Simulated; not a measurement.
# Na3PbB, a composed functional: a self-consistent calculation at fixed positions

Program: an electronic-structure code (development build), plane waves with its own PAW datasets. The cell is a known structure type with other elements put in, at an estimated volume. It was generated, and needn't be a real material.

## Input

Lengths are in Å, energies in eV and positions fractional. Keys for the starting density, mixing and convergence are left out.

```yaml
crystal:
  lattice:
    - [4.588868, 0.0, 0.0]
    - [0.0, 4.588868, 0.0]
    - [0.0, 0.0, 4.588868]
  atoms:
    - { symbol: Na, position: [0.0, 0.5, 0.5] }
    - { symbol: Na, position: [0.5, 0.0, 0.5] }
    - { symbol: Na, position: [0.5, 0.5, 0.0] }
    - { symbol: Pb, position: [0.0, 0.0, 0.0] }
    - { symbol: B, position: [0.5, 0.5, 0.5] }
kpoints:
  mp_grid: { grid: [4, 4, 4], shift: [0.0, 0.0, 0.0] }
magnetization:
  spin_polarized: false
scf:
  occupations: { method: fermi_dirac }
  lower_state_search: "off"
hamiltonian:
  pseudopotentials: { kind: paw }
  xc: { exchange: r2scan, correlation: pbe }
basis:
  ecutwfc: 500
```

## Result

- Free energy: -16536.8673 eV per cell, -3307.3735 eV per atom (its zero depends on the PAW datasets)
- Energy extrapolated to zero smearing: -16536.8353 eV per cell
- Valence electrons: 44
- k-points at the start of the run: 10
- Spin: not polarised

Electrons near each atom are the smooth valence density's integral over a sphere (radii in Å: Na 1.40, Pb 1.40, B 1.15). The spheres may overlap, only waves up to 11 Å⁻¹ are summed, and the values aren't ionic charges.

| Atom | Electrons |
|---|---|
| Na 1 | 8.59 |
| Na 2 | 8.59 |
| Na 3 | 8.59 |
| Pb 4 | 12.01 |
| B 5 | 2.40 |

Long-wave Fourier components of the smooth valence density, as its integral over the cell times exp(-iG·r), in electrons:

| h k l | d, Å | Re | Im |
|---|---|---|---|
| 0 0 1 | 4.589 | 0.52 | 0.00 |
| 0 1 0 | 4.589 | 0.52 | 0.00 |
| 1 0 0 | 4.589 | 0.52 | 0.00 |
| 0 1 1 | 3.245 | 2.74 | 0.00 |
| 0 1 -1 | 3.245 | 2.74 | 0.00 |
| 1 0 1 | 3.245 | 2.74 | 0.00 |
| 1 0 -1 | 3.245 | 2.74 | 0.00 |
| 1 1 0 | 3.245 | 2.74 | 0.00 |
| 1 -1 0 | 3.245 | 2.74 | 0.00 |
| 1 1 1 | 2.649 | 24.3 | 0.00 |
| 1 1 -1 | 2.649 | 24.3 | 0.00 |
| 1 -1 1 | 2.649 | 24.3 | 0.00 |
| 1 -1 -1 | 2.649 | 24.3 | 0.00 |
| 0 0 2 | 2.294 | 23.5 | 0.00 |

This state isn't known to be the ground state.
